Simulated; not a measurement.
# In2HgSe4, PBE: a self-consistent calculation at fixed positions

Program: an electronic-structure code (development build), plane waves with its own PAW datasets. The cell is a known structure type with other elements put in, then strained and with its atoms displaced. It was generated, and needn't be a real material.

## Input

Lengths are in Å, energies in eV and positions fractional. Keys for the starting density, mixing and convergence are left out.

```yaml
crystal:
  lattice:
    - [0.014234, 5.659734, 0.003689]
    - [5.660768, 0.014234, 0.000617]
    - [2.836884, 2.833295, -5.649481]
  atoms:
    - { symbol: In, position: [0.747136, 0.256617, 0.507752] }
    - { symbol: Hg, position: [0.952608, 0.970293, 0.008977] }
    - { symbol: Se, position: [0.307428, 0.376227, 0.77162] }
    - { symbol: Se, position: [0.629324, 0.124095, 0.250645] }
    - { symbol: Se, position: [0.869559, 0.844306, 0.71516] }
    - { symbol: Se, position: [0.17289, 0.646152, 0.292271] }
    - { symbol: In, position: [0.480489, 0.465036, 0.035343] }
kpoints:
  mp_grid: { grid: [4, 4, 3], shift: [0.0, 0.0, 0.5] }
magnetization:
  spin_polarized: false
scf:
  occupations: { method: cold, width: 0.1491 }
  lower_state_search: "off"
hamiltonian:
  pseudopotentials: { kind: paw }
  xc: pbe
basis:
  ecutwfc: 420
```

## Result

- Free energy: -46886.7572 eV per cell, -6698.1082 eV per atom (its zero depends on the PAW datasets)
- Energy extrapolated to zero smearing: -46886.7572 eV per cell
- Valence electrons: 110
- k-points at the start of the run: 26
- Spin: not polarised

Electrons near each atom are the smooth valence density's integral over a sphere (radii in Å: In 1.40, Hg 1.40, Se 1.40). The spheres may overlap, only waves up to 11 Å⁻¹ are summed, and the values aren't ionic charges.

| Atom | Electrons |
|---|---|
| In 1 | 11.56 |
| Hg 2 | 18.77 |
| Se 3 | 15.07 |
| Se 4 | 15.41 |
| Se 5 | 15.13 |
| Se 6 | 15.00 |
| In 7 | 11.76 |

Long-wave Fourier components of the smooth valence density, as the integral over the cell of the density times exp(-iG·r), in electrons:

| h k l | d, Å | Re | Im |
|---|---|---|---|
| 0 0 1 | 5.652 | 12.0 | -2.75 |
| 1 0 0 | 5.063 | 6.91 | 8.83 |
| 0 1 0 | 5.062 | 5.14 | -6.40 |
| 0 1 1 | 5.061 | 5.54 | 1.91 |
| 1 0 1 | 5.058 | 2.41 | 1.54 |
| 1 1 1 | 4.013 | 12.4 | -9.44 |
| 1 -1 0 | 3.992 | 13.7 | 6.07 |
| 1 1 0 | 3.273 | 25.3 | 52.4 |
| 1 1 2 | 3.270 | 27.5 | -35.6 |
| 1 -1 -1 | 3.262 | 31.9 | -39.2 |
| 1 -1 1 | 3.260 | 30.2 | 42.6 |
| 1 0 -1 | 3.138 | 0.80 | -12.7 |
| 0 1 -1 | 3.137 | 5.39 | 5.29 |
| 0 1 2 | 3.136 | 5.74 | -13.8 |

This state isn't known to be the ground state.
